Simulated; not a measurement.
# LiVF6, r2SCAN +U: a self-consistent calculation at fixed positions

Program: an electronic-structure code (development build), plane waves with its own PAW datasets. The cell is a known structure type with other elements put in, at an estimated volume. It was generated, and needn't be a real material.

## Input

Lengths are in Å, energies in eV and positions fractional. Keys for the starting density, mixing and convergence are left out.

```yaml
crystal:
  lattice:
    - [2.53181472, 4.38522767, 0.0]
    - [-2.53181472, 4.38522767, 0.0]
    - [0.0, -2.92348511, 4.55871704]
  atoms:
    - { symbol: Li, position: [0.5, 0.5, 0.5] }
    - { symbol: V, position: [0.0, 0.0, 0.0] }
    - { symbol: F, position: [0.2352, 0.8902, 0.7615] }
    - { symbol: F, position: [0.6361, 0.2352, 0.7615] }
    - { symbol: F, position: [0.8902, 0.6361, 0.7615] }
    - { symbol: F, position: [0.7648, 0.1098, 0.2385] }
    - { symbol: F, position: [0.3639, 0.7648, 0.2385] }
    - { symbol: F, position: [0.1098, 0.3639, 0.2385] }
kpoints:
  mp_grid: { grid: [4, 4, 4], shift: [0.0, 0.0, 0.5] }
magnetization:
  spin_polarized: true
scf:
  occupations: { method: cold, width: 0.0205 }
hamiltonian:
  pseudopotentials: { kind: paw }
  xc: r2scan
  hubbard: { projectors: atomic, sites: [{ species: V, l: d, u_eff: 3.63 }] }
basis:
  ecutwfc: 500
```

## Result

- Free energy: -7982.7822 eV per cell, -997.8478 eV per atom (its zero depends on the PAW datasets)
- Energy extrapolated to zero smearing: -7982.7822 eV per cell
- Valence electrons: 58
- k-points at the start of the run: 32 (the crystal's symmetry wasn't imposed)
- Spin: collinear, with every site's spin moment under 0.01 μB

Electrons near each atom are the smooth valence density's integral over a sphere (radii in Å: Li 1.40, V 1.40, F 0.96). The spheres may overlap, only waves up to 11 Å⁻¹ are summed, and the values aren't ionic charges.

| Atom | Electrons |
|---|---|
| Li 1 | 3.16 |
| V 2 | 13.32 |
| F 3 | 6.68 |
| F 4 | 6.68 |
| F 5 | 6.68 |
| F 6 | 6.68 |
| F 7 | 6.68 |
| F 8 | 6.68 |

Eigenvalues of the Hubbard occupation matrices (spin up; spin down):

- V 2 3d: 0.33 0.33 0.33 0.51 0.51; 0.33 0.33 0.33 0.51 0.51

Long-wave Fourier components of the smooth valence density, as its integral over the cell times exp(-iG·r), in electrons:

| h k l | d, Å | Re | Im |
|---|---|---|---|
| 0 0 1 | 4.559 | 10.5 | 0.00 |
| 0 1 0 | 4.176 | 10.0 | 0.00 |
| 1 0 0 | 4.176 | 10.0 | 0.00 |
| 1 1 -1 | 4.176 | 10.0 | 0.00 |
| 0 1 -1 | 3.691 | 15.8 | 0.00 |
| 1 0 -1 | 3.691 | 15.8 | 0.00 |
| 1 1 0 | 3.691 | 15.8 | 0.00 |
| 0 1 1 | 2.696 | 5.14 | 0.00 |
| 1 0 1 | 2.696 | 5.14 | 0.00 |
| 1 1 -2 | 2.696 | 5.14 | 0.00 |
| 1 -1 0 | 2.532 | -5.06 | 0.00 |
| 1 2 -1 | 2.532 | -5.06 | 0.00 |
| 2 1 -1 | 2.532 | -5.06 | 0.00 |
| 0 1 -2 | 2.321 | 3.45 | 0.00 |

This state isn't known to be the ground state.
